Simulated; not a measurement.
# Hg2Sr2Sn2, PBE: a self-consistent calculation at fixed positions

Program: an electronic-structure code (development build), plane waves with its own PAW datasets. The cell is a known structure type with other elements put in, then strained and with its atoms displaced. It was generated, and needn't be a real material.

## Input

Lengths are in Å, energies in eV and positions fractional. Keys for the starting density, mixing and convergence are left out.

```yaml
crystal:
  lattice:
    - [4.725862, -0.013978, 0.009051]
    - [-2.375037, 4.089493, 0.007344]
    - [0.018097, 0.027404, 9.362714]
  atoms:
    - { symbol: Hg, position: [0.326844, 0.668049, 0.249894] }
    - { symbol: Hg, position: [0.665437, 0.327719, 0.748071] }
    - { symbol: Sr, position: [0.998943, 0.990998, 0.999563] }
    - { symbol: Sr, position: [0.011905, 0.995499, 0.502986] }
    - { symbol: Sn, position: [0.339048, 0.673711, 0.74952] }
    - { symbol: Sn, position: [0.66911, 0.336206, 0.246222] }
kpoints:
  mp_grid: { grid: [5, 5, 2], shift: [0.0, 0.0, 0.0] }
magnetization:
  spin_polarized: false
scf:
  occupations: { method: fermi_dirac }
  lower_state_search: "off"
hamiltonian:
  pseudopotentials: { kind: paw }
  xc: pbe
basis:
  ecutwfc: 420
```

## Result

- Free energy: -46766.6563 eV per cell, -7794.4427 eV per atom (its zero depends on the PAW datasets)
- Energy extrapolated to zero smearing: -46766.6227 eV per cell
- Valence electrons: 88
- k-points at the start of the run: 26
- Spin: not polarised

Electrons near each atom are the smooth valence density's integral over a sphere (radii in Å: Hg 1.40, Sr 1.40, Sn 1.40). The spheres may overlap, only waves up to 11 Å⁻¹ are summed, and the values aren't ionic charges.

| Atom | Electrons |
|---|---|
| Hg 1 | 18.73 |
| Hg 2 | 18.74 |
| Sr 3 | 7.99 |
| Sr 4 | 7.99 |
| Sn 5 | 12.40 |
| Sn 6 | 12.39 |

Long-wave Fourier components of the smooth valence density, as the integral over the cell of the density times exp(-iG·r), in electrons:

| h k l | d, Å | Re | Im |
|---|---|---|---|
| 0 0 1 | 9.363 | 0.06 | 0.19 |
| 0 0 2 | 4.681 | -40.7 | -1.23 |
| 1 -1 0 | 4.101 | -14.3 | -1.19 |
| 0 1 0 | 4.082 | -12.4 | 0.65 |
| 1 0 0 | 4.080 | -13.0 | -0.52 |
| 1 -1 1 | 3.757 | 7.97 | 0.54 |
| 1 -1 -1 | 3.756 | -7.94 | -0.06 |
| 0 1 1 | 3.750 | 8.65 | 1.09 |
| 1 0 1 | 3.749 | -8.81 | -0.39 |
| 0 1 -1 | 3.734 | -8.71 | -0.88 |
| 1 0 -1 | 3.731 | 8.81 | 1.46 |
| 0 0 3 | 3.121 | -0.06 | 0.30 |
| 0 1 2 | 3.086 | 29.4 | 0.53 |
| 1 -1 2 | 3.085 | 30.8 | -0.29 |

This state isn't known to be the ground state.
